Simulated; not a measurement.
# Ga7P8, PBE: a self-consistent calculation at fixed positions

Program: an electronic-structure code (development build), plane waves with its own PAW datasets. The cell is a crystal's, with a point defect. It was generated, and needn't be a real material.

## Input

Lengths are in Å, energies in eV and positions fractional. Keys for the starting density, mixing and convergence are left out.

```yaml
crystal:
  lattice:
    - [0.0, 5.40947909, 5.40947909]
    - [5.40947909, 0.0, 5.40947909]
    - [5.40947909, 5.40947909, 0.0]
  atoms:
    - { symbol: Ga, position: [0.0, 0.0, 0.5] }
    - { symbol: Ga, position: [0.0, 0.5, 0.0] }
    - { symbol: Ga, position: [0.0, 0.5, 0.5] }
    - { symbol: Ga, position: [0.5, 0.0, 0.0] }
    - { symbol: Ga, position: [0.5, 0.0, 0.5] }
    - { symbol: Ga, position: [0.5, 0.5, 0.0] }
    - { symbol: Ga, position: [0.5, 0.5, 0.5] }
    - { symbol: P, position: [0.125, 0.125, 0.125], spin: 0.5 }
    - { symbol: P, position: [0.125, 0.125, 0.625], spin: 0.5 }
    - { symbol: P, position: [0.125, 0.625, 0.125], spin: 0.5 }
    - { symbol: P, position: [0.125, 0.625, 0.625] }
    - { symbol: P, position: [0.625, 0.125, 0.125], spin: 0.5 }
    - { symbol: P, position: [0.625, 0.125, 0.625] }
    - { symbol: P, position: [0.625, 0.625, 0.125] }
    - { symbol: P, position: [0.625, 0.625, 0.625] }
kpoints:
  mp_grid: { grid: [3, 3, 3], shift: [0.0, 0.0, 0.0] }
magnetization:
  spin_polarized: true
scf:
  occupations: { method: fermi_dirac, width: 0.0412 }
hamiltonian:
  pseudopotentials: { kind: paw }
  xc: pbe
basis:
  ecutwfc: 420
total_charge: -1
```

## Result

- Free energy: -32522.6562 eV per cell, -2168.1771 eV per atom (its zero depends on the PAW datasets)
- Energy extrapolated to zero smearing: -32522.6439 eV per cell
- Valence electrons: 132
- k-points at the start of the run: 4
- Spin: collinear
- Total spin moment of the cell: about 1.1 μB

Electrons near each atom are the smooth valence density's integral over a sphere (radii in Å: Ga 1.40, P 1.39). The spheres may overlap, only waves up to 11 Å⁻¹ are summed, and the values aren't ionic charges. The spin moments are the program's own, from other spheres that don't overlap.

| Atom | Electrons | Spin moment, μB |
|---|---|---|
| Ga 1 | 12.39 | 0.00 |
| Ga 2 | 12.39 | 0.00 |
| Ga 3 | 12.39 | 0.00 |
| Ga 4 | 12.39 | 0.00 |
| Ga 5 | 12.39 | 0.00 |
| Ga 6 | 12.39 | 0.00 |
| Ga 7 | 12.39 | 0.00 |
| P 8 | 4.52 | 0.15 |
| P 9 | 4.52 | 0.15 |
| P 10 | 4.52 | 0.15 |
| P 11 | 4.75 | 0.00 |
| P 12 | 4.52 | 0.15 |
| P 13 | 4.75 | 0.00 |
| P 14 | 4.75 | 0.00 |
| P 15 | 4.75 | 0.00 |

Long-wave Fourier components of the smooth valence density, as its integral over the cell times exp(-iG·r), in electrons:

| h k l | d, Å | Re | Im |
|---|---|---|---|
| 0 0 1 | 6.246 | -11.6 | -0.08 |
| 0 1 0 | 6.246 | -11.6 | -0.08 |
| 1 0 0 | 6.246 | -11.6 | -0.08 |
| 1 1 1 | 6.246 | -11.6 | 0.08 |
| 0 1 1 | 5.410 | -11.3 | 0.00 |
| 1 0 1 | 5.410 | -11.3 | 0.00 |
| 1 1 0 | 5.410 | -11.3 | 0.00 |
| 0 1 -1 | 3.825 | -10.0 | 0.00 |
| 1 0 -1 | 3.825 | -10.0 | 0.00 |
| 1 1 2 | 3.825 | -10.0 | 0.00 |
| 1 2 1 | 3.825 | -10.0 | 0.00 |
| 1 -1 0 | 3.825 | -10.0 | 0.00 |
| 2 1 1 | 3.825 | -10.0 | 0.00 |
| 0 1 2 | 3.262 | -9.40 | 0.11 |

This state isn't known to be the ground state.
